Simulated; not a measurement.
# Yb3Te2SeIn3, a composed functional: a self-consistent calculation at fixed positions

Program: an electronic-structure code (development build), plane waves with its own PAW datasets. The cell is a crystal's, with a point defect. It was generated, and needn't be a real material.

## Input

Lengths are in Å, energies in eV and positions fractional. Keys for the starting density, mixing and convergence are left out.

```yaml
crystal:
  lattice:
    - [4.06519, 7.416067, 0.371195]
    - [-3.954605, 7.352221, 0.224093]
    - [0.076852, 0.179556, 4.226165]
  atoms:
    - { symbol: Yb, position: [0.421628, 0.596707, 0.521563] }
    - { symbol: Yb, position: [0.56507, 0.018024, 0.46931] }
    - { symbol: Yb, position: [0.038145, 0.379903, 0.502007] }
    - { symbol: Te, position: [0.034119, 0.021212, 0.511668] }
    - { symbol: Se, position: [0.368356, 0.315673, 0.979756] }
    - { symbol: Te, position: [0.636913, 0.672149, 0.066857] }
    - { symbol: In, position: [0.759915, 0.242387, 0.993383] }
    - { symbol: In, position: [0.23965, 0.025106, 0.002099] }
    - { symbol: In, position: [0.022142, 0.721425, 0.993915] }
kpoints:
  mp_grid: { grid: [3, 3, 4], shift: [0.0, 0.0, 0.5] }
magnetization:
  spin_polarized: false
scf:
  occupations: { method: fermi_dirac }
  lower_state_search: "off"
hamiltonian:
  pseudopotentials: { kind: paw }
  xc: { exchange: slater, correlation: none }
total_charge: -2
basis:
  ecutwfc: 420
```

## Result

- Free energy: -74746.2985 eV per cell, -8305.1443 eV per atom (its zero depends on the PAW datasets)
- Energy extrapolated to zero smearing: -74746.1546 eV per cell
- Valence electrons: 161
- k-points at the start of the run: 18
- Spin: not polarised

Electrons near each atom are the smooth valence density's integral over a sphere (radii in Å: Yb 1.40, Te 1.40, Se 1.40, In 1.40). The spheres may overlap, only waves up to 11 Å⁻¹ are summed, and the values aren't ionic charges.

| Atom | Electrons |
|---|---|
| Yb 1 | 22.14 |
| Yb 2 | 22.07 |
| Yb 3 | 22.10 |
| Te 4 | 14.35 |
| Se 5 | 15.04 |
| Te 6 | 14.25 |
| In 7 | 11.58 |
| In 8 | 11.72 |
| In 9 | 11.47 |

Long-wave Fourier components of the smooth valence density, as its integral over the cell times exp(-iG·r), in electrons:

| h k l | d, Å | Re | Im |
|---|---|---|---|
| 1 1 0 | 7.364 | -4.02 | -7.28 |
| 1 0 0 | 7.080 | -10.6 | -11.6 |
| 0 1 0 | 7.002 | -0.81 | -9.79 |
| 0 0 1 | 4.213 | -16.6 | -2.58 |
| 2 1 0 | 4.211 | 0.52 | -14.9 |
| 1 2 0 | 4.162 | -0.57 | 17.6 |
| 1 -1 0 | 4.008 | 4.78 | 18.7 |
| 1 1 1 | 3.794 | -1.50 | 15.1 |
| 1 0 1 | 3.739 | 5.99 | 9.95 |
| 2 2 0 | 3.682 | 19.7 | -12.2 |
| 0 1 1 | 3.623 | 1.35 | -1.72 |
| 0 1 -1 | 3.598 | -6.30 | 5.32 |
| 2 0 0 | 3.540 | 36.4 | -11.9 |
| 1 1 -1 | 3.534 | 5.75 | 0.21 |

This state isn't known to be the ground state.
